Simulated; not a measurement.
# Ru2As4, r2SCAN with spin-orbit coupling: a self-consistent calculation at fixed positions

Program: an electronic-structure code (development build), plane waves with its own PAW datasets. The cell is strained, with displaced atoms. It was generated, and needn't be a real material.

## Input

Lengths are in Å, energies in eV and positions fractional. Keys for the starting density, mixing and convergence are left out.

```yaml
crystal:
  lattice:
    - [5.326486, 0.011081, -0.026585]
    - [0.012623, 6.055664, -0.029614]
    - [-0.014539, -0.014217, 2.924468]
  atoms:
    - { symbol: Ru, position: [0.994014, 0.040026, 0.97589] }
    - { symbol: Ru, position: [0.462225, 0.516035, 0.423226] }
    - { symbol: As, position: [0.138089, 0.397944, 0.994025] }
    - { symbol: As, position: [0.855148, 0.61324, 0.042844] }
    - { symbol: As, position: [0.635731, 0.129458, 0.608287] }
    - { symbol: As, position: [0.325174, 0.893168, 0.42444] }
kpoints:
  mp_grid: { grid: [4, 3, 6], shift: [0.5, 0.0, 0.0] }
magnetization:
  noncollinear: true
  spin_orbit: true
scf:
  occupations: { method: fermi_dirac }
hamiltonian:
  pseudopotentials: { kind: paw_fr }
  xc: r2scan
basis:
  ecutwfc: 500
```

## Result

- Free energy: -31213.8490 eV per cell, -5202.3082 eV per atom (its zero depends on the PAW datasets)
- Energy extrapolated to zero smearing: -31213.8373 eV per cell
- Valence electrons: 92
- k-points at the start of the run: 36
- Spin: spinor wavefunctions, with every site's spin moment under 0.01 μB

Electrons near each atom are the smooth valence density's integral over a sphere (radii in Å: Ru 1.40, As 1.40). The spheres may overlap, only waves up to 11 Å⁻¹ are summed, and the values aren't ionic charges.

| Atom | Electrons |
|---|---|
| Ru 1 | 15.63 |
| Ru 2 | 15.55 |
| As 3 | 15.18 |
| As 4 | 14.67 |
| As 5 | 14.54 |
| As 6 | 14.58 |

Long-wave Fourier components of the smooth valence density, as its integral over the cell times exp(-iG·r), in electrons:

| h k l | d, Å | Re | Im |
|---|---|---|---|
| 0 1 0 | 6.055 | -1.55 | -2.75 |
| 1 0 0 | 5.326 | 2.29 | -4.12 |
| 1 1 0 | 4.008 | 4.03 | -0.41 |
| 1 -1 0 | 3.991 | 0.23 | 2.99 |
| 0 2 0 | 3.028 | 24.0 | -7.19 |
| 0 0 1 | 2.924 | 3.93 | -3.56 |
| 2 0 0 | 2.663 | 5.68 | 2.77 |
| 0 1 -1 | 2.643 | -19.1 | -9.96 |
| 1 2 0 | 2.637 | 29.6 | -5.24 |
| 1 -2 0 | 2.627 | -27.0 | -4.45 |
| 0 1 1 | 2.623 | -0.46 | 5.01 |
| 1 0 -1 | 2.574 | 41.7 | 1.97 |
| 1 0 1 | 2.553 | 27.9 | 5.79 |
| 2 1 0 | 2.442 | -22.7 | -6.97 |

This state isn't known to be the ground state.
